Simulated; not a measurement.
# Ge2Cl6Rb2, r2SCAN: a self-consistent calculation at fixed positions

Program: an electronic-structure code (development build), plane waves with its own PAW datasets. The cell is strained, with displaced atoms. It was generated, and needn't be a real material.

## Input

Lengths are in Å, energies in eV and positions fractional. Keys for the starting density, mixing and convergence are left out.

```yaml
crystal:
  lattice:
    - [7.903677, 0.269194, -0.191864]
    - [0.23391, 6.80586, 0.213049]
    - [-1.748208, 0.115846, 5.722426]
  atoms:
    - { symbol: Ge, position: [0.131002, 0.279575, 0.044872] }
    - { symbol: Ge, position: [0.89267, 0.76206, 0.92673] }
    - { symbol: Cl, position: [0.136651, 0.232997, 0.672635] }
    - { symbol: Cl, position: [0.893812, 0.740861, 0.328569] }
    - { symbol: Cl, position: [0.331958, 0.974409, 0.16253] }
    - { symbol: Cl, position: [0.708096, 0.533713, 0.839732] }
    - { symbol: Cl, position: [0.724573, 0.021146, 0.804726] }
    - { symbol: Cl, position: [0.338845, 0.488211, 0.187362] }
    - { symbol: Rb, position: [0.671315, 0.272728, 0.334436] }
    - { symbol: Rb, position: [0.281413, 0.761158, 0.683202] }
kpoints:
  mp_grid: { grid: [3, 3, 3], shift: [0.0, 0.5, 0.0] }
magnetization:
  spin_polarized: false
scf:
  occupations: { method: gaussian, width: 0.1578 }
  lower_state_search: "off"
hamiltonian:
  pseudopotentials: { kind: paw }
  xc: r2scan
basis:
  ecutwfc: 500
```

## Result

- Free energy: -21676.9084 eV per cell, -2167.6908 eV per atom (its zero depends on the PAW datasets)
- Energy extrapolated to zero smearing: -21676.9084 eV per cell
- Valence electrons: 88
- k-points at the start of the run: 14
- Spin: not polarised

Electrons near each atom are the smooth valence density's integral over a sphere (radii in Å: Ge 1.40, Cl 1.28, Rb 1.40). The spheres may overlap, only waves up to 11 Å⁻¹ are summed, and the values aren't ionic charges.

| Atom | Electrons |
|---|---|
| Ge 1 | 12.80 |
| Ge 2 | 13.13 |
| Cl 3 | 6.25 |
| Cl 4 | 6.23 |
| Cl 5 | 6.22 |
| Cl 6 | 6.31 |
| Cl 7 | 6.35 |
| Cl 8 | 6.30 |
| Rb 9 | 7.48 |
| Rb 10 | 7.46 |

Long-wave Fourier components of the smooth valence density, as its integral over the cell times exp(-iG·r), in electrons:

| h k l | d, Å | Re | Im |
|---|---|---|---|
| 1 0 0 | 7.483 | 13.8 | -1.60 |
| 0 1 0 | 6.784 | -1.54 | 1.38 |
| 0 0 1 | 5.670 | 21.2 | 2.34 |
| 1 0 -1 | 5.425 | 17.2 | -7.28 |
| 1 1 0 | 5.251 | -11.0 | 3.81 |
| 1 -1 0 | 4.828 | 11.7 | -3.11 |
| 0 1 1 | 4.494 | -11.0 | 4.41 |
| 1 -1 -1 | 4.237 | 18.8 | 0.09 |
| 1 1 -1 | 4.237 | -19.9 | 0.69 |
| 0 1 -1 | 4.220 | 8.06 | -3.07 |
| 1 0 1 | 3.954 | 4.42 | 3.77 |
| 2 0 0 | 3.741 | -18.1 | 1.60 |
| 2 0 -1 | 3.712 | -5.59 | 8.02 |
| 1 1 1 | 3.557 | -12.5 | 0.13 |

This state isn't known to be the ground state.
